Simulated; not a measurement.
# Sr4Si2S8MoF6Zr, r2SCAN: a self-consistent calculation at fixed positions

Program: an electronic-structure code (development build), plane waves with its own PAW datasets. The cell is a stack of two films. It was generated, and needn't be a real material.

## Input

Lengths are in Å, energies in eV and positions fractional. Keys for the starting density, mixing and convergence are left out.

```yaml
crystal:
  lattice:
    - [5.924392, -0.211521, -0.04357]
    - [-2.280809, -5.668278, 0.068204]
    - [-0.114615, -0.14549, 16.407363]
  atoms:
    - { symbol: Sr, position: [0.330047, 0.071671, 0.22954] }
    - { symbol: Sr, position: [0.287408, 0.045523, 0.57412] }
    - { symbol: Sr, position: [0.950271, 0.317932, 0.055687] }
    - { symbol: Sr, position: [0.528719, 0.701522, 0.398431] }
    - { symbol: Si, position: [0.586748, 0.731983, 0.060282] }
    - { symbol: Si, position: [0.019166, 0.302582, 0.411197] }
    - { symbol: S, position: [0.759908, 0.956271, 0.189528] }
    - { symbol: S, position: [0.203495, 0.509236, 0.271969] }
    - { symbol: S, position: [0.756294, 0.996421, 0.606465] }
    - { symbol: S, position: [0.191329, 0.493774, 0.545484] }
    - { symbol: S, position: [0.456442, 0.361261, 0.06602] }
    - { symbol: S, position: [0.601857, 0.251795, 0.398621] }
    - { symbol: S, position: [0.239535, 0.825381, 0.059741] }
    - { symbol: S, position: [0.033111, 0.922537, 0.418712] }
    - { symbol: Mo, position: [0.237217, 0.020976, 0.937078] }
    - { symbol: F, position: [0.858271, 0.814979, 0.880165] }
    - { symbol: F, position: [0.22673, 0.49992, 0.747334] }
    - { symbol: F, position: [0.375134, 0.810471, 0.876167] }
    - { symbol: F, position: [0.722446, 0.507721, 0.744683] }
    - { symbol: F, position: [0.709656, 0.981516, 0.736581] }
    - { symbol: F, position: [0.394078, 0.373519, 0.884451] }
    - { symbol: Zr, position: [0.592744, 0.67873, 0.813121] }
kpoints:
  mp_grid: { grid: [3, 3, 2], shift: [0.0, 0.5, 0.0] }
magnetization:
  spin_polarized: false
scf:
  occupations: { method: fermi_dirac }
  lower_state_search: "off"
hamiltonian:
  pseudopotentials: { kind: paw }
  xc: r2scan
basis:
  ecutwfc: 500
```

## Result

- Free energy: -36785.0073 eV per cell, -1672.0458 eV per atom (its zero depends on the PAW datasets)
- Energy extrapolated to zero smearing: -36784.8315 eV per cell
- Valence electrons: 164
- k-points at the start of the run: 10
- Spin: not polarised

Electrons near each atom are the smooth valence density's integral over a sphere (radii in Å: Sr 1.40, Si 1.40, S 1.32, Mo 1.40, F 0.96, Zr 1.40). The spheres may overlap, only waves up to 11 Å⁻¹ are summed, and the values aren't ionic charges.

| Atom | Electrons |
|---|---|
| Sr 1 | 7.96 |
| Sr 2 | 7.96 |
| Sr 3 | 7.98 |
| Sr 4 | 8.04 |
| Si 5 | 3.30 |
| Si 6 | 2.95 |
| S 7 | 5.24 |
| S 8 | 5.21 |
| S 9 | 5.02 |
| S 10 | 5.12 |
| S 11 | 5.47 |
| S 12 | 5.28 |
| S 13 | 5.48 |
| S 14 | 5.30 |
| Mo 15 | 12.41 |
| F 16 | 6.81 |
| F 17 | 6.66 |
| F 18 | 6.80 |
| F 19 | 6.75 |
| F 20 | 6.68 |
| F 21 | 6.73 |
| Zr 22 | 10.44 |

Long-wave Fourier components of the smooth valence density, as its integral over the cell times exp(-iG·r), in electrons:

| h k l | d, Å | Re | Im |
|---|---|---|---|
| 0 0 1 | 16.404 | 17.6 | 16.6 |
| 0 0 2 | 8.202 | 0.74 | 20.7 |
| 0 1 0 | 5.745 | 11.6 | 10.0 |
| 1 0 0 | 5.575 | -19.3 | -16.3 |
| 0 0 3 | 5.468 | -8.98 | -5.26 |
| 0 1 1 | 5.454 | -12.4 | -1.99 |
| 0 1 -1 | 5.392 | 15.7 | 9.86 |
| 1 0 -1 | 5.290 | 4.54 | -0.35 |
| 1 0 1 | 5.267 | -11.4 | -14.8 |
| 1 -1 0 | 4.924 | 14.9 | 8.05 |
| 0 1 2 | 4.747 | -5.93 | -13.0 |
| 1 -1 -1 | 4.744 | 9.73 | -19.7 |
| 1 -1 1 | 4.688 | 0.91 | 2.08 |
| 0 1 -2 | 4.666 | 28.5 | -3.81 |

This state isn't known to be the ground state.
